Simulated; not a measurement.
# Pt3ZnHf2, r2SCAN: a self-consistent calculation at fixed positions

Program: an electronic-structure code (development build), plane waves with its own PAW datasets. The cell is a known structure type with other elements put in, at an estimated volume, with no exact symmetry. It was generated, and needn't be a real material.

## Input

Lengths are in Å, energies in eV and positions fractional. Keys for the starting density, mixing and convergence are left out.

```yaml
crystal:
  lattice:
    - [3.5614535, 0.02212239, -0.00862113]
    - [0.02212239, 3.57298628, -0.03042286]
    - [-0.01889503, -0.06667496, 7.92441191]
  atoms:
    - { symbol: Pt, position: [0.448016, 0.505782, 0.009489] }
    - { symbol: Zn, position: [0.983973, 0.946184, 0.98514] }
    - { symbol: Hf, position: [0.002599, 0.45362, 0.734161] }
    - { symbol: Hf, position: [0.557713, 0.00545, 0.267475] }
    - { symbol: Pt, position: [0.033675, 0.479779, 0.394261] }
    - { symbol: Pt, position: [0.499933, 0.027787, 0.61958] }
kpoints:
  mp_grid: { grid: [5, 5, 3], shift: [0.0, 0.5, 0.5] }
magnetization:
  spin_polarized: false
scf:
  occupations: { method: fermi_dirac, width: 0.0177 }
  lower_state_search: "off"
hamiltonian:
  pseudopotentials: { kind: paw }
  xc: r2scan
basis:
  ecutwfc: 500
```

## Result

- Free energy: -72405.5253 eV per cell, -12067.5875 eV per atom (its zero depends on the PAW datasets)
- Energy extrapolated to zero smearing: -72405.5239 eV per cell
- Valence electrons: 118
- k-points at the start of the run: 38
- Spin: not polarised

Electrons near each atom are the smooth valence density's integral over a sphere (radii in Å: Pt 1.40, Zn 1.40, Hf 1.40). The spheres may overlap, only waves up to 11 Å⁻¹ are summed, and the values aren't ionic charges.

| Atom | Electrons |
|---|---|
| Pt 1 | 17.35 |
| Zn 2 | 11.93 |
| Hf 3 | 24.32 |
| Hf 4 | 24.14 |
| Pt 5 | 17.23 |
| Pt 6 | 17.27 |

Long-wave Fourier components of the smooth valence density, as its integral over the cell times exp(-iG·r), in electrons:

| h k l | d, Å | Re | Im |
|---|---|---|---|
| 0 0 1 | 7.923 | -2.52 | 1.19 |
| 0 0 2 | 3.962 | -12.8 | 0.27 |
| 0 1 0 | 3.572 | -3.16 | -6.49 |
| 1 0 0 | 3.561 | -1.73 | 0.79 |
| 0 1 -1 | 3.277 | -7.84 | 25.8 |
| 1 0 -1 | 3.254 | -7.68 | -23.2 |
| 1 0 1 | 3.243 | 2.17 | 19.9 |
| 0 1 1 | 3.236 | 1.93 | -12.3 |
| 0 1 -2 | 2.676 | -2.76 | 17.3 |
| 1 0 -2 | 2.655 | -0.98 | -22.8 |
| 1 0 2 | 2.642 | -0.70 | 6.78 |
| 0 0 3 | 2.641 | 36.8 | -1.04 |
| 0 1 2 | 2.631 | -6.13 | -2.04 |
| 1 1 0 | 2.538 | -31.4 | 9.93 |

This state isn't known to be the ground state.
